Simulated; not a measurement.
# Al6Sr2, r2SCAN: a self-consistent calculation at fixed positions

Program: an electronic-structure code (development build), plane waves with its own PAW datasets. The cell is a known structure type with other elements put in, at an estimated volume. It was generated, and needn't be a real material.

## Input

Lengths are in Å, energies in eV and positions fractional. Keys for the starting density, mixing and convergence are left out.

```yaml
crystal:
  lattice:
    - [0.0, 4.383348, 0.0]
    - [4.383348, 0.0, 0.0]
    - [2.191674, 2.191674, -9.45486]
  atoms:
    - { symbol: Al, position: [0.5, 0.0, 0.0] }
    - { symbol: Al, position: [0.0, 0.5, 0.0] }
    - { symbol: Al, position: [0.75, 0.25, 0.5] }
    - { symbol: Al, position: [0.25, 0.75, 0.5] }
    - { symbol: Al, position: [0.3751, 0.3751, 0.2498] }
    - { symbol: Al, position: [0.6249, 0.6249, 0.7502] }
    - { symbol: Sr, position: [0.1191, 0.1191, 0.7618] }
    - { symbol: Sr, position: [0.8809, 0.8809, 0.2382] }
kpoints:
  mp_grid: { grid: [4, 4, 2], shift: [0.0, 0.0, 0.5] }
magnetization:
  spin_polarized: false
scf:
  occupations: { method: fermi_dirac }
  lower_state_search: "off"
hamiltonian:
  pseudopotentials: { kind: paw }
  xc: r2scan
basis:
  ecutwfc: 500
```

## Result

- Free energy: -10351.6874 eV per cell, -1293.9609 eV per atom (its zero depends on the PAW datasets)
- Energy extrapolated to zero smearing: -10351.6121 eV per cell
- Valence electrons: 38
- k-points at the start of the run: 10
- Spin: not polarised

Electrons near each atom are the smooth valence density's integral over a sphere (radii in Å: Al 1.40, Sr 1.40). The spheres may overlap, only waves up to 11 Å⁻¹ are summed, and the values aren't ionic charges.

| Atom | Electrons |
|---|---|
| Al 1 | 1.87 |
| Al 2 | 1.87 |
| Al 3 | 1.81 |
| Al 4 | 1.81 |
| Al 5 | 1.85 |
| Al 6 | 1.85 |
| Sr 7 | 8.23 |
| Sr 8 | 8.23 |

Long-wave Fourier components of the smooth valence density, as its integral over the cell times exp(-iG·r), in electrons:

| h k l | d, Å | Re | Im |
|---|---|---|---|
| 0 0 1 | 9.455 | 1.37 | 0.00 |
| 0 0 2 | 4.727 | -10.8 | 0.00 |
| 0 1 0 | 4.270 | 7.71 | 0.00 |
| 0 1 1 | 4.270 | 7.69 | 0.00 |
| 1 0 0 | 4.270 | 7.71 | 0.00 |
| 1 0 1 | 4.270 | 7.69 | 0.00 |
| 0 1 2 | 3.599 | -5.69 | 0.00 |
| 0 1 -1 | 3.599 | -5.68 | 0.00 |
| 1 0 2 | 3.599 | -5.69 | 0.00 |
| 1 0 -1 | 3.599 | -5.68 | 0.00 |
| 0 0 3 | 3.152 | -2.11 | 0.00 |
| 1 1 1 | 3.099 | 8.47 | 0.00 |
| 1 -1 0 | 3.099 | 8.44 | 0.00 |
| 1 1 0 | 2.945 | 0.69 | 0.00 |

This state isn't known to be the ground state.
